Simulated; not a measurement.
# Co2O6Sr2, PBE: a self-consistent calculation at fixed positions

Program: an electronic-structure code (development build), plane waves with its own PAW datasets. The cell is a known structure type with other elements put in, at an estimated volume. It was generated, and needn't be a real material.

## Input

Lengths are in Å, energies in eV and positions fractional. Keys for the starting density, mixing and convergence are left out.

```yaml
crystal:
  lattice:
    - [0.0, 3.75343419, 3.75343419]
    - [3.75343419, 0.0, 3.75343419]
    - [3.75343419, 3.75343419, 0.0]
  atoms:
    - { symbol: Co, position: [0.0, 0.0, 0.0], spin: 5.0 }
    - { symbol: Co, position: [0.5, 0.5, 0.5], spin: -5.0 }
    - { symbol: O, position: [0.75, 0.25, 0.25] }
    - { symbol: O, position: [0.25, 0.75, 0.75] }
    - { symbol: O, position: [0.25, 0.75, 0.25] }
    - { symbol: O, position: [0.75, 0.25, 0.75] }
    - { symbol: O, position: [0.25, 0.25, 0.75] }
    - { symbol: O, position: [0.75, 0.75, 0.25] }
    - { symbol: Sr, position: [0.25, 0.25, 0.25] }
    - { symbol: Sr, position: [0.75, 0.75, 0.75] }
kpoints:
  mp_grid: { grid: [4, 4, 4], shift: [0.0, 0.0, 0.0] }
magnetization:
  spin_polarized: true
scf:
  occupations: { method: fermi_dirac, width: 0.0512 }
hamiltonian:
  pseudopotentials: { kind: paw }
  xc: pbe
basis:
  ecutwfc: 420
```

## Result

- Free energy: -20747.3317 eV per cell, -2074.7332 eV per atom (its zero depends on the PAW datasets)
- Energy extrapolated to zero smearing: -20747.3106 eV per cell
- Valence electrons: 90
- k-points at the start of the run: 8
- Spin: collinear
- Total spin moment of the cell: about -5.3 μB

Electrons near each atom are the smooth valence density's integral over a sphere (radii in Å: Co 1.39, O 0.95, Sr 1.40). The spheres may overlap, only waves up to 11 Å⁻¹ are summed, and the values aren't ionic charges. The spin moments are the program's own, from other spheres that don't overlap.

| Atom | Electrons | Spin moment, μB |
|---|---|---|
| Co 1 | 18.10 | -1.86 |
| Co 2 | 18.10 | -1.86 |
| O 3 | 5.69 | -0.19 |
| O 4 | 5.69 | -0.19 |
| O 5 | 5.69 | -0.19 |
| O 6 | 5.69 | -0.19 |
| O 7 | 5.69 | -0.19 |
| O 8 | 5.69 | -0.19 |
| Sr 9 | 8.14 | -0.01 |
| Sr 10 | 8.14 | -0.01 |

Long-wave Fourier components of the smooth valence density, as its integral over the cell times exp(-iG·r), in electrons:

| h k l | d, Å | Re | Im |
|---|---|---|---|
| 0 1 1 | 3.753 | 25.4 | 0.00 |
| 1 0 1 | 3.753 | 25.4 | 0.00 |
| 1 1 0 | 3.753 | 25.4 | 0.00 |
| 0 1 -1 | 2.654 | 22.8 | 0.00 |
| 1 0 -1 | 2.654 | 22.8 | 0.00 |
| 1 1 2 | 2.654 | 22.8 | 0.00 |
| 1 2 1 | 2.654 | 22.8 | 0.00 |
| 1 -1 0 | 2.654 | 22.8 | 0.00 |
| 2 1 1 | 2.654 | 22.8 | 0.00 |
| 0 0 2 | 2.167 | -5.43 | 0.00 |
| 0 2 0 | 2.167 | -5.43 | 0.00 |
| 2 0 0 | 2.167 | -5.43 | 0.00 |
| 2 2 2 | 2.167 | -5.43 | 0.00 |
| 0 2 2 | 1.877 | 38.2 | 0.00 |

This state isn't known to be the ground state.
